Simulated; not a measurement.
# NiV2Se4, r2SCAN: a self-consistent calculation at fixed positions

Program: an electronic-structure code (development build), plane waves with its own PAW datasets. The cell is a slab in vacuum. It was generated, and needn't be a real material.

## Input

Lengths are in Å, energies in eV and positions fractional. Keys for the starting density, mixing and convergence are left out.

```yaml
crystal:
  lattice:
    - [11.355918, 0.0, 0.0]
    - [-0.022575, 3.324474, 0.0]
    - [0.0, 0.0, 18.9906242]
  atoms:
    - { symbol: Ni, position: [0.015723, 0.255891, 0.50071689], spin: 2.0 }
    - { symbol: V, position: [0.746331, 0.223007, 0.49007768], spin: 2.0 }
    - { symbol: V, position: [0.260512, 0.23186, 0.51770944], spin: 2.0 }
    - { symbol: Se, position: [0.643671, 0.75848, 0.45161092], spin: 0.0 }
    - { symbol: Se, position: [0.384586, 0.761388, 0.54755738], spin: 0.0 }
    - { symbol: Se, position: [0.102538, 0.754297, 0.44758929], spin: 0.0 }
    - { symbol: Se, position: [0.907607, 0.747513, 0.55241071], spin: 0.0 }
kpoints:
  mp_grid: { grid: [2, 5, 1], shift: [0.5, 0.5, 0.0] }
magnetization:
  spin_polarized: true
scf:
  occupations: { method: fermi_dirac }
hamiltonian:
  pseudopotentials: { kind: paw }
  xc: r2scan
efield:
  axis: 3
  dipole_correction: true
basis:
  ecutwfc: 500
```

## Result

- Free energy: -33592.6530 eV per cell, -4798.9504 eV per atom (its zero depends on the PAW datasets)
- Energy extrapolated to zero smearing: -33592.6148 eV per cell
- Valence electrons: 108
- k-points at the start of the run: 5
- Spin: collinear
- Total spin moment of the cell: about 4.0 μB

Electrons near each atom are the smooth valence density's integral over a sphere (radii in Å: Ni 1.38, V 1.40, Se 1.40). The spheres may overlap, only waves up to 11 Å⁻¹ are summed, and the values aren't ionic charges. The spin moments are the program's own, from other spheres that don't overlap.

| Atom | Electrons | Spin moment, μB |
|---|---|---|
| Ni 1 | 18.24 | -0.03 |
| V 2 | 12.46 | 1.63 |
| V 3 | 12.18 | 1.68 |
| Se 4 | 15.46 | -0.11 |
| Se 5 | 15.27 | -0.11 |
| Se 6 | 15.31 | -0.05 |
| Se 7 | 15.18 | -0.04 |

Long-wave Fourier components of the smooth valence density, as its integral over the cell times exp(-iG·r), in electrons:

| h k l | d, Å | Re | Im |
|---|---|---|---|
| 0 0 1 | 18.991 | -103 | 0.63 |
| 1 0 0 | 11.356 | 20.5 | -0.63 |
| 1 0 1 | 9.746 | -16.9 | 0.28 |
| 1 0 -1 | 9.746 | -23.0 | 0.99 |
| 0 0 2 | 9.495 | 90.9 | -1.21 |
| 1 0 2 | 7.284 | 12.4 | 0.03 |
| 1 0 -2 | 7.284 | 24.2 | -1.31 |
| 0 0 3 | 6.330 | -72.7 | 1.70 |
| 2 0 0 | 5.678 | 2.02 | -2.56 |
| 1 0 3 | 5.529 | -7.73 | -0.25 |
| 1 0 -3 | 5.529 | -24.4 | 1.53 |
| 2 0 1 | 5.440 | -18.7 | 4.12 |
| 2 0 -1 | 5.440 | 15.2 | 0.93 |
| 2 0 2 | 4.873 | 32.1 | -5.32 |

This state isn't known to be the ground state.
